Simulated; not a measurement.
# Tb2Ga2, a composed functional: a self-consistent calculation at fixed positions

Program: an electronic-structure code (development build), plane waves with its own PAW datasets. The cell matches entry 1523362 of the Crystallography Open Database, at 1.021 times its volume per atom.

## Input

Lengths are in Å, energies in eV and positions fractional. Keys for the starting density, mixing and convergence are left out.

```yaml
crystal:
  lattice:
    - [2.18029557, 5.48850387, 0.0]
    - [2.18029557, -5.48850387, 0.0]
    - [0.0, 0.0, -4.11889556]
  atoms:
    - { symbol: Tb, position: [0.141, 0.859, 0.75] }
    - { symbol: Tb, position: [0.859, 0.141, 0.25] }
    - { symbol: Ga, position: [0.426, 0.574, 0.75] }
    - { symbol: Ga, position: [0.574, 0.426, 0.25] }
kpoints:
  mp_grid: { grid: [5, 5, 5], shift: [0.0, 0.0, 0.0] }
magnetization:
  spin_polarized: false
scf:
  occupations: { method: fermi_dirac }
  lower_state_search: "off"
hamiltonian:
  pseudopotentials: { kind: paw }
  xc: { exchange: { slater: 0.68, rpw86: 0.32 }, correlation: pbe }
basis:
  ecutwfc: 420
```

## Result

- Free energy: -26968.8733 eV per cell, -6742.2183 eV per atom (its zero depends on the PAW datasets)
- Energy extrapolated to zero smearing: -26968.0387 eV per cell
- Valence electrons: 64
- k-points at the start of the run: 27
- Spin: not polarised

Electrons near each atom are the smooth valence density's integral over a sphere (radii in Å: Tb 1.40, Ga 1.40). The spheres may overlap, only waves up to 11 Å⁻¹ are summed, and the values aren't ionic charges.

| Atom | Electrons |
|---|---|
| Tb 1 | 16.84 |
| Tb 2 | 16.84 |
| Ga 3 | 12.15 |
| Ga 4 | 12.15 |

Long-wave Fourier components of the smooth valence density, as its integral over the cell times exp(-iG·r), in electrons:

| h k l | d, Å | Re | Im |
|---|---|---|---|
| 1 -1 0 | 5.489 | 7.42 | 0.00 |
| 0 1 0 | 4.053 | -0.93 | 0.00 |
| 1 0 0 | 4.053 | -0.93 | 0.00 |
| 1 -1 1 | 3.294 | 8.93 | 0.00 |
| 1 -1 -1 | 3.294 | -8.93 | 0.00 |
| 0 1 1 | 2.889 | -25.4 | 0.00 |
| 0 1 -1 | 2.889 | 25.4 | 0.00 |
| 1 0 1 | 2.889 | 25.4 | 0.00 |
| 1 0 -1 | 2.889 | -25.4 | 0.00 |
| 1 -2 0 | 2.803 | -22.5 | 0.00 |
| 2 -1 0 | 2.803 | -22.5 | 0.00 |
| 2 -2 0 | 2.744 | -25.0 | 0.00 |
| 1 -2 1 | 2.317 | 23.6 | 0.00 |
| 1 -2 -1 | 2.317 | -23.6 | 0.00 |

This state isn't known to be the ground state.
